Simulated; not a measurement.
# O7Zn2Si2, r2SCAN: a self-consistent calculation at fixed positions

Program: an electronic-structure code (development build), plane waves with its own PAW datasets. The cell is a known structure type with other elements put in, at an estimated volume. It was generated, and needn't be a real material.

## Input

Lengths are in Å, energies in eV and positions fractional. Keys for the starting density, mixing and convergence are left out.

```yaml
crystal:
  lattice:
    - [3.152362, 4.119448, 0.0]
    - [3.152362, -4.119448, 0.0]
    - [1.003346, 0.0, -4.426967]
  atoms:
    - { symbol: O, position: [0.3934, 0.0782, 0.7863] }
    - { symbol: O, position: [0.9218, 0.6066, 0.2137] }
    - { symbol: O, position: [0.6066, 0.9218, 0.2137] }
    - { symbol: O, position: [0.0782, 0.3934, 0.7863] }
    - { symbol: O, position: [0.0, 0.0, 0.5] }
    - { symbol: O, position: [0.3934, 0.3934, 0.2792] }
    - { symbol: O, position: [0.6066, 0.6066, 0.7208] }
    - { symbol: Zn, position: [0.30944, 0.69056, 0.0] }
    - { symbol: Zn, position: [0.69056, 0.30944, 0.0] }
    - { symbol: Si, position: [0.22379, 0.22379, 0.59156] }
    - { symbol: Si, position: [0.77621, 0.77621, 0.40844] }
kpoints:
  mp_grid: { grid: [4, 4, 4], shift: [0.0, 0.0, 0.0] }
magnetization:
  spin_polarized: false
scf:
  occupations: { method: fermi_dirac }
  lower_state_search: "off"
hamiltonian:
  pseudopotentials: { kind: paw }
  xc: r2scan
total_charge: 1
basis:
  ecutwfc: 500
```

## Result

- Free energy: -11917.9062 eV per cell, -1083.4460 eV per atom (its zero depends on the PAW datasets)
- Energy extrapolated to zero smearing: -11917.7390 eV per cell
- Valence electrons: 73
- k-points at the start of the run: 24
- Spin: not polarised

Electrons near each atom are the smooth valence density's integral over a sphere (radii in Å: O 0.95, Zn 1.40, Si 1.40). The spheres may overlap, only waves up to 11 Å⁻¹ are summed, and the values aren't ionic charges.

| Atom | Electrons |
|---|---|
| O 1 | 5.78 |
| O 2 | 5.78 |
| O 3 | 5.78 |
| O 4 | 5.78 |
| O 5 | 6.03 |
| O 6 | 5.81 |
| O 7 | 5.81 |
| Zn 8 | 11.53 |
| Zn 9 | 11.53 |
| Si 10 | 8.16 |
| Si 11 | 8.16 |

Long-wave Fourier components of the smooth valence density, as its integral over the cell times exp(-iG·r), in electrons:

| h k l | d, Å | Re | Im |
|---|---|---|---|
| 0 1 0 | 4.928 | -8.61 | 0.00 |
| 1 0 0 | 4.928 | -8.61 | 0.00 |
| 0 0 1 | 4.427 | 13.8 | 0.00 |
| 1 -1 0 | 4.119 | -3.16 | 0.00 |
| 0 1 1 | 3.628 | -4.35 | 0.00 |
| 1 0 1 | 3.628 | -4.35 | 0.00 |
| 1 1 0 | 3.074 | 3.65 | 0.00 |
| 0 1 -1 | 3.037 | -14.5 | 0.00 |
| 1 0 -1 | 3.037 | -14.5 | 0.00 |
| 1 -1 1 | 3.016 | -21.5 | 0.00 |
| 1 -1 -1 | 3.016 | -21.5 | 0.00 |
| 1 1 1 | 2.836 | 20.3 | 0.00 |
| 1 -2 0 | 2.508 | 10.2 | 0.00 |
| 2 -1 0 | 2.508 | 10.2 | 0.00 |

This state isn't known to be the ground state.
